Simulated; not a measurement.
# Ba2Tl2S4, PBE: a self-consistent calculation at fixed positions

Program: an electronic-structure code (development build), plane waves with its own PAW datasets. The cell is a known structure type with other elements put in, then strained and with its atoms displaced. It was generated, and needn't be a real material.

## Input

Lengths are in Å, energies in eV and positions fractional. Keys for the starting density, mixing and convergence are left out.

```yaml
crystal:
  lattice:
    - [4.813314, 0.030184, -0.044811]
    - [0.030184, 5.028692, 0.085189]
    - [-0.087718, 0.16676, 9.611349]
  atoms:
    - { symbol: Ba, position: [0.247167, 0.251193, 0.688131] }
    - { symbol: Ba, position: [0.748401, 0.720078, 0.303318] }
    - { symbol: Tl, position: [0.253334, 0.250503, 0.102711] }
    - { symbol: Tl, position: [0.736062, 0.727377, 0.910837] }
    - { symbol: S, position: [0.245064, 0.28098, 0.354059] }
    - { symbol: S, position: [0.714115, 0.778582, 0.639264] }
    - { symbol: S, position: [0.751927, 0.22797, 0.985126] }
    - { symbol: S, position: [0.237523, 0.756304, 0.990508] }
kpoints:
  mp_grid: { grid: [4, 4, 2], shift: [0.0, 0.0, 0.5] }
magnetization:
  spin_polarized: false
scf:
  occupations: { method: fermi_dirac }
  lower_state_search: "off"
hamiltonian:
  pseudopotentials: { kind: paw }
  xc: pbe
basis:
  ecutwfc: 420
```

## Result

- Free energy: -38402.2351 eV per cell, -4800.2794 eV per atom (its zero depends on the PAW datasets)
- Energy extrapolated to zero smearing: -38402.1837 eV per cell
- Valence electrons: 70
- k-points at the start of the run: 16
- Spin: not polarised

Electrons near each atom are the smooth valence density's integral over a sphere (radii in Å: Ba 1.40, Tl 1.40, S 1.32). The spheres may overlap, only waves up to 11 Å⁻¹ are summed, and the values aren't ionic charges.

| Atom | Electrons |
|---|---|
| Ba 1 | 7.29 |
| Ba 2 | 7.29 |
| Tl 3 | 11.46 |
| Tl 4 | 11.49 |
| S 5 | 5.33 |
| S 6 | 5.25 |
| S 7 | 5.38 |
| S 8 | 5.40 |

Long-wave Fourier components of the smooth valence density, as its integral over the cell times exp(-iG·r), in electrons:

| h k l | d, Å | Re | Im |
|---|---|---|---|
| 0 0 1 | 9.606 | 17.8 | -0.26 |
| 0 1 0 | 5.026 | -1.96 | -0.17 |
| 1 0 0 | 4.812 | -1.52 | -0.17 |
| 0 0 2 | 4.803 | 4.83 | 0.14 |
| 0 1 1 | 4.518 | -6.55 | 2.23 |
| 0 1 -1 | 4.392 | 6.46 | -1.05 |
| 1 0 -1 | 4.335 | 6.76 | 1.59 |
| 1 0 1 | 4.271 | -6.66 | -0.37 |
| 0 1 2 | 3.534 | -13.0 | -1.33 |
| 1 1 0 | 3.498 | -24.5 | -1.58 |
| 1 -1 0 | 3.454 | 24.1 | 0.94 |
| 1 0 -2 | 3.432 | 14.1 | 0.86 |
| 0 1 -2 | 3.414 | 14.2 | 3.87 |
| 1 0 2 | 3.368 | -13.8 | 1.51 |

This state isn't known to be the ground state.
